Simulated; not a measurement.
# LuSi2Co2, PBE: a self-consistent calculation at fixed positions

Program: an electronic-structure code (development build), plane waves with its own PAW datasets. The cell is a known structure type with other elements put in, then strained and with its atoms displaced. It was generated, and needn't be a real material.

## Input

Lengths are in Å, energies in eV and positions fractional. Keys for the starting density, mixing and convergence are left out.

```yaml
crystal:
  lattice:
    - [0.088111, 4.174405, 0.000363]
    - [3.924694, 0.088111, -0.050547]
    - [2.06395, 2.130845, -4.805565]
  atoms:
    - { symbol: Lu, position: [0.999811, 0.990154, 0.007745] }
    - { symbol: Si, position: [0.380895, 0.367772, 0.25196] }
    - { symbol: Si, position: [0.626775, 0.632111, 0.756417] }
    - { symbol: Co, position: [0.745705, 0.280888, 0.507443] }
    - { symbol: Co, position: [0.245913, 0.731245, 0.506164] }
kpoints:
  mp_grid: { grid: [5, 5, 4], shift: [0.0, 0.0, 0.5] }
magnetization:
  spin_polarized: true
  magnetic_field: -6.71
scf:
  occupations: { method: fermi_dirac, width: 0.0151 }
hamiltonian:
  pseudopotentials: { kind: paw }
  xc: pbe
basis:
  ecutwfc: 420
```

## Result

- Free energy: -26259.7653 eV per cell, -5251.9531 eV per atom (its zero depends on the PAW datasets)
- Energy extrapolated to zero smearing: -26259.7640 eV per cell
- Valence electrons: 67
- k-points at the start of the run: 50
- Spin: collinear
- Total spin moment of the cell: about -0.5 μB

Electrons near each atom are the smooth valence density's integral over a sphere (radii in Å: Lu 1.40, Si 1.40, Co 1.39). The spheres may overlap, only waves up to 11 Å⁻¹ are summed, and the values aren't ionic charges. The spin moments are the program's own, from other spheres that don't overlap.

| Atom | Electrons | Spin moment, μB |
|---|---|---|
| Lu 1 | 22.82 | 0.00 |
| Si 2 | 3.70 | 0.01 |
| Si 3 | 3.73 | 0.01 |
| Co 4 | 16.91 | -0.28 |
| Co 5 | 16.90 | -0.29 |

Long-wave Fourier components of the smooth valence density, as its integral over the cell times exp(-iG·r), in electrons:

| h k l | d, Å | Re | Im |
|---|---|---|---|
| 0 0 1 | 4.779 | -8.87 | 0.26 |
| 1 0 0 | 3.825 | 16.7 | 0.09 |
| 1 0 1 | 3.822 | 16.6 | -0.79 |
| 0 1 1 | 3.660 | 20.9 | -0.04 |
| 0 1 0 | 3.596 | 12.3 | 1.34 |
| 1 1 1 | 2.921 | -5.70 | 1.49 |
| 1 -1 0 | 2.797 | -5.87 | -2.61 |
| 1 0 -1 | 2.533 | 16.3 | 0.77 |
| 1 0 2 | 2.531 | 16.3 | -1.55 |
| 1 1 2 | 2.513 | 37.6 | -2.71 |
| 0 1 2 | 2.503 | 12.2 | -0.11 |
| 1 1 0 | 2.473 | 37.2 | 0.68 |
| 0 1 -1 | 2.443 | 18.9 | 1.69 |
| 1 -1 -1 | 2.434 | 36.7 | 2.18 |

This state isn't known to be the ground state.
